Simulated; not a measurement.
# AuHo, PBE with spin-orbit coupling: a self-consistent calculation at fixed positions

Program: an electronic-structure code (development build), plane waves with its own PAW datasets. The cell is a known structure type with other elements put in, at an estimated volume. It was generated, and needn't be a real material.

## Input

Lengths are in Å, energies in eV and positions fractional. Keys for the starting density, mixing and convergence are left out.

```yaml
crystal:
  lattice:
    - [3.54597365, 0.0, 0.0]
    - [0.0, 3.54597365, 0.0]
    - [0.0, 0.0, 3.54597365]
  atoms:
    - { symbol: Au, position: [0.0, 0.0, 0.0] }
    - { symbol: Ho, position: [0.5, 0.5, 0.5], spin: 4, spin_axis: [0.524, 0.39933, 0.75231] }
kpoints:
  mp_grid: { grid: [5, 5, 5], shift: [0.0, 0.0, 0.0] }
magnetization:
  noncollinear: true
  spin_orbit: true
scf:
  occupations: { method: cold, width: 0.0191 }
hamiltonian:
  pseudopotentials: { kind: paw_fr }
  xc: pbe
basis:
  ecutwfc: 420
```

## Result

- Free energy: -24520.9331 eV per cell, -12260.4665 eV per atom (its zero depends on the PAW datasets)
- Energy extrapolated to zero smearing: -24520.9330 eV per cell
- Valence electrons: 40
- k-points at the start of the run: 63
- Spin: spinor wavefunctions
- Total spin moment of the cell: about (1.9, -1.0, 2.5) μB

Electrons near each atom are the smooth valence density's integral over a sphere (radii in Å: Au 1.40, Ho 1.40). The spheres may overlap, only waves up to 11 Å⁻¹ are summed, and the values aren't ionic charges. The spin moments are the program's own, under a smooth weight round each atom that overlaps its neighbours', so an atom can show some of a neighbour's spin and they needn't add up to the total.

| Atom | Electrons | Spin moment (x, y, z), μB |
|---|---|---|
| Au 1 | 17.93 | -0.01, 0.00, -0.01 |
| Ho 2 | 18.90 | 1.89, -0.93, 2.45 |

Long-wave Fourier components of the smooth valence density, as its integral over the cell times exp(-iG·r), in electrons:

| h k l | d, Å | Re | Im |
|---|---|---|---|
| 0 0 1 | 3.546 | -1.60 | 0.00 |
| 0 1 0 | 3.546 | -1.60 | 0.00 |
| 1 0 0 | 3.546 | -1.60 | 0.00 |
| 0 1 1 | 2.507 | 21.5 | 0.00 |
| 0 1 -1 | 2.507 | 21.4 | 0.00 |
| 1 0 1 | 2.507 | 21.5 | 0.00 |
| 1 0 -1 | 2.507 | 21.4 | 0.00 |
| 1 1 0 | 2.507 | 21.5 | 0.00 |
| 1 -1 0 | 2.507 | 21.5 | 0.00 |
| 1 1 1 | 2.047 | -2.48 | 0.00 |
| 1 1 -1 | 2.047 | -2.47 | 0.00 |
| 1 -1 1 | 2.047 | -2.47 | 0.00 |
| 1 -1 -1 | 2.047 | -2.47 | 0.00 |
| 0 0 2 | 1.773 | 13.5 | 0.00 |

A later search on this cell and these settings reached a state 3.3 meV per atom lower, so the state above isn't the ground state. An open f shell has many self-consistent states, and a run often ends in a higher one.
